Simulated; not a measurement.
# MnNbF6, PBE: a self-consistent calculation at fixed positions

Program: an electronic-structure code (development build), plane waves with its own PAW datasets. The cell is strained, with displaced atoms. It was generated, and needn't be a real material.

## Input

Lengths are in Å, energies in eV and positions fractional. Keys for the starting density, mixing and convergence are left out.

```yaml
crystal:
  lattice:
    - [5.338814, 0.027998, -0.033287]
    - [-2.64516, 4.592806, 0.002201]
    - [-0.045833, -3.086063, 4.712757]
  atoms:
    - { symbol: Mn, position: [0.529878, 0.075687, 0.575179] }
    - { symbol: Nb, position: [0.011315, 0.008298, 0.023801] }
    - { symbol: F, position: [0.365886, 0.522815, 0.255822] }
    - { symbol: F, position: [0.716973, 0.063726, 0.20786] }
    - { symbol: F, position: [0.146094, 0.928024, 0.283364] }
    - { symbol: F, position: [0.643676, 0.516612, 0.732616] }
    - { symbol: F, position: [0.206343, 0.889051, 0.761207] }
    - { symbol: F, position: [0.839954, 0.081104, 0.772171] }
kpoints:
  mp_grid: { grid: [4, 5, 4], shift: [0.0, 0.5, 0.0] }
magnetization:
  spin_polarized: false
scf:
  occupations: { method: fermi_dirac }
  lower_state_search: "off"
hamiltonian:
  pseudopotentials: { kind: paw }
  xc: pbe
basis:
  ecutwfc: 420
```

## Result

- Free energy: -13303.0745 eV per cell, -1662.8843 eV per atom (its zero depends on the PAW datasets)
- Energy extrapolated to zero smearing: -13302.9446 eV per cell
- Valence electrons: 70
- k-points at the start of the run: 42
- Spin: not polarised

Electrons near each atom are the smooth valence density's integral over a sphere (radii in Å: Mn 1.40, Nb 1.40, F 0.96). The spheres may overlap, only waves up to 11 Å⁻¹ are summed, and the values aren't ionic charges.

| Atom | Electrons |
|---|---|
| Mn 1 | 14.70 |
| Nb 2 | 12.02 |
| F 3 | 6.69 |
| F 4 | 6.72 |
| F 5 | 6.74 |
| F 6 | 6.79 |
| F 7 | 6.77 |
| F 8 | 6.76 |

Long-wave Fourier components of the smooth valence density, as the integral over the cell of the density times exp(-iG·r), in electrons:

| h k l | d, Å | Re | Im |
|---|---|---|---|
| 0 0 1 | 4.703 | -1.15 | 4.49 |
| 1 0 0 | 4.390 | -3.60 | 2.34 |
| 0 1 -1 | 4.387 | -0.56 | 0.29 |
| 1 -1 0 | 4.382 | 0.52 | -3.28 |
| 1 0 -1 | 3.902 | 27.0 | 3.67 |
| 0 1 0 | 3.846 | 27.4 | -3.06 |
| 1 -1 1 | 3.839 | 25.5 | 0.67 |
| 1 -1 -1 | 2.809 | 4.83 | 9.81 |
| 0 1 -2 | 2.809 | 9.97 | 1.51 |
| 1 0 1 | 2.789 | 7.33 | -2.92 |
| 1 1 -1 | 2.674 | 4.52 | -1.47 |
| 2 -1 0 | 2.669 | 1.38 | -3.29 |
| 1 -2 1 | 2.650 | 1.69 | 1.03 |
| 1 0 -2 | 2.426 | -5.47 | -8.00 |

This state isn't known to be the ground state. Spin polarisation was switched off, and a magnetic state may lie much lower.
